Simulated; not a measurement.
# Ba2FeMoO6, revPBE: a self-consistent calculation at fixed positions

Program: an electronic-structure code (development build), plane waves with its own PAW datasets. The cell is strained, with displaced atoms. It was generated, and needn't be a real material.

## Input

Lengths are in Å, energies in eV and positions fractional. Keys for the starting density, mixing and convergence are left out.

```yaml
crystal:
  lattice:
    - [0.009661, 3.989376, 4.036]
    - [4.064192, -0.019583, 4.065243]
    - [4.038211, 3.992638, 0.006399]
  atoms:
    - { symbol: Ba, position: [0.270441, 0.245466, 0.225343] }
    - { symbol: Ba, position: [0.774629, 0.794404, 0.727969] }
    - { symbol: Fe, position: [0.49958, 0.504312, 0.479018], spin: 4.0 }
    - { symbol: Mo, position: [0.996331, 0.02469, 0.019106], spin: 2.0 }
    - { symbol: O, position: [0.750693, 0.292998, 0.212996] }
    - { symbol: O, position: [0.236986, 0.736419, 0.258759] }
    - { symbol: O, position: [0.269994, 0.74665, 0.7383] }
    - { symbol: O, position: [0.740179, 0.262056, 0.759983] }
    - { symbol: O, position: [0.224795, 0.233256, 0.780406] }
    - { symbol: O, position: [0.761927, 0.765649, 0.251903] }
kpoints:
  mp_grid: { grid: [4, 4, 4], shift: [0.5, 0.5, 0.0] }
magnetization:
  spin_polarized: true
scf:
  occupations: { method: fermi_dirac }
hamiltonian:
  pseudopotentials: { kind: paw }
  xc: revpbe
basis:
  ecutwfc: 420
```

## Result

- Free energy: -24776.1506 eV per cell, -2477.6151 eV per atom (its zero depends on the PAW datasets)
- Energy extrapolated to zero smearing: -24776.1140 eV per cell
- Valence electrons: 86
- k-points at the start of the run: 32
- Spin: collinear
- Total spin moment of the cell: about 4.0 μB

Electrons near each atom are the smooth valence density's integral over a sphere (radii in Å: Ba 1.40, Fe 1.40, Mo 1.40, O 0.95). The spheres may overlap, only waves up to 11 Å⁻¹ are summed, and the values aren't ionic charges. The spin moments are the program's own, from other spheres that don't overlap.

| Atom | Electrons | Spin moment, μB |
|---|---|---|
| Ba 1 | 7.45 | 0.00 |
| Ba 2 | 7.45 | 0.00 |
| Fe 3 | 15.83 | 3.40 |
| Mo 4 | 13.66 | -0.13 |
| O 5 | 5.78 | 0.07 |
| O 6 | 5.75 | 0.08 |
| O 7 | 5.64 | 0.13 |
| O 8 | 5.68 | 0.08 |
| O 9 | 5.81 | 0.05 |
| O 10 | 5.68 | 0.10 |

Long-wave Fourier components of the smooth valence density, as its integral over the cell times exp(-iG·r), in electrons:

| h k l | d, Å | Re | Im |
|---|---|---|---|
| 0 1 0 | 4.684 | -2.63 | -1.16 |
| 1 1 1 | 4.653 | -3.09 | -3.61 |
| 0 0 1 | 4.644 | -1.10 | -2.88 |
| 1 0 0 | 4.639 | -2.22 | 0.31 |
| 1 1 0 | 4.047 | 22.6 | -0.41 |
| 0 1 1 | 4.046 | 21.8 | -3.39 |
| 1 0 1 | 4.001 | 21.8 | 0.88 |
| 1 2 1 | 2.874 | 14.9 | -1.41 |
| 0 1 -1 | 2.853 | 14.9 | -7.45 |
| 1 -1 0 | 2.851 | 15.6 | 0.77 |
| 1 0 -1 | 2.849 | 15.6 | -0.34 |
| 1 1 2 | 2.839 | 14.6 | -1.87 |
| 2 1 1 | 2.837 | 15.2 | -3.51 |
| 1 2 0 | 2.449 | -10.9 | -0.39 |

This state isn't known to be the ground state.
